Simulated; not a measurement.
# Tl4Sn4GdPbAu, r2SCAN: a self-consistent calculation at fixed positions

Program: an electronic-structure code (development build), plane waves with its own PAW datasets. The cell is a stack of two films. It was generated, and needn't be a real material.

## Input

Lengths are in Å, energies in eV and positions fractional. Keys for the starting density, mixing and convergence are left out.

```yaml
crystal:
  lattice:
    - [4.863098, 0.001022, -0.019174]
    - [-0.001022, -4.88946, 0.007096]
    - [-0.050924, -0.018847, 12.894663]
  atoms:
    - { symbol: Tl, position: [0.270889, 0.61899, 0.278244] }
    - { symbol: Tl, position: [0.284792, 0.602079, 0.638595] }
    - { symbol: Sn, position: [0.239055, 0.10363, 0.08463] }
    - { symbol: Sn, position: [0.273785, 0.114598, 0.444861] }
    - { symbol: Sn, position: [0.757844, 0.607156, 0.091746] }
    - { symbol: Sn, position: [0.750182, 0.611485, 0.429699] }
    - { symbol: Tl, position: [0.752106, 0.117752, 0.263541] }
    - { symbol: Tl, position: [0.779487, 0.120423, 0.623205] }
    - { symbol: Gd, position: [0.810994, 0.448284, 0.789978] }
    - { symbol: Pb, position: [0.318509, 0.968983, 0.794726] }
    - { symbol: Au, position: [0.838334, 0.957695, 0.916129] }
kpoints:
  mp_grid: { grid: [4, 4, 2], shift: [0.0, 0.0, 0.0] }
magnetization:
  spin_polarized: false
scf:
  occupations: { method: gaussian, width: 0.1025 }
  lower_state_search: standard
hamiltonian:
  pseudopotentials: { kind: paw }
  xc: r2scan
basis:
  ecutwfc: 500
```

## Result

- Free energy: -104410.2094 eV per cell, -9491.8372 eV per atom (its zero depends on the PAW datasets)
- Energy extrapolated to zero smearing: -104410.1881 eV per cell
- Valence electrons: 159
- k-points at the start of the run: 20
- Spin: not polarised

Electrons near each atom are the smooth valence density's integral over a sphere (radii in Å: Tl 1.40, Sn 1.40, Gd 1.40, Pb 1.40, Au 1.40). The spheres may overlap, only waves up to 11 Å⁻¹ are summed, and the values aren't ionic charges.

| Atom | Electrons |
|---|---|
| Tl 1 | 11.32 |
| Tl 2 | 11.39 |
| Sn 3 | 12.05 |
| Sn 4 | 12.11 |
| Sn 5 | 12.09 |
| Sn 6 | 12.12 |
| Tl 7 | 11.30 |
| Tl 8 | 11.39 |
| Gd 9 | 15.95 |
| Pb 10 | 12.16 |
| Au 11 | 17.92 |

Long-wave Fourier components of the smooth valence density, as its integral over the cell times exp(-iG·r), in electrons:

| h k l | d, Å | Re | Im |
|---|---|---|---|
| 0 0 1 | 12.894 | 1.82 | 7.98 |
| 0 0 2 | 6.447 | -10.5 | 7.74 |
| 0 1 0 | 4.889 | 11.6 | 0.84 |
| 1 0 0 | 4.863 | 7.25 | 17.0 |
| 0 1 1 | 4.576 | 14.6 | 8.26 |
| 0 1 -1 | 4.567 | 11.6 | -0.69 |
| 1 0 -1 | 4.562 | 17.5 | 6.47 |
| 1 0 1 | 4.538 | 2.20 | 17.5 |
| 0 0 3 | 4.298 | -5.03 | -12.8 |
| 0 1 2 | 3.901 | 7.43 | 11.4 |
| 1 0 -2 | 3.897 | 14.4 | -2.61 |
| 0 1 -2 | 3.890 | 16.5 | -7.85 |
| 1 0 2 | 3.868 | -7.26 | 6.53 |
| 1 -1 0 | 3.449 | 1.54 | -9.29 |

This state isn't known to be the ground state.
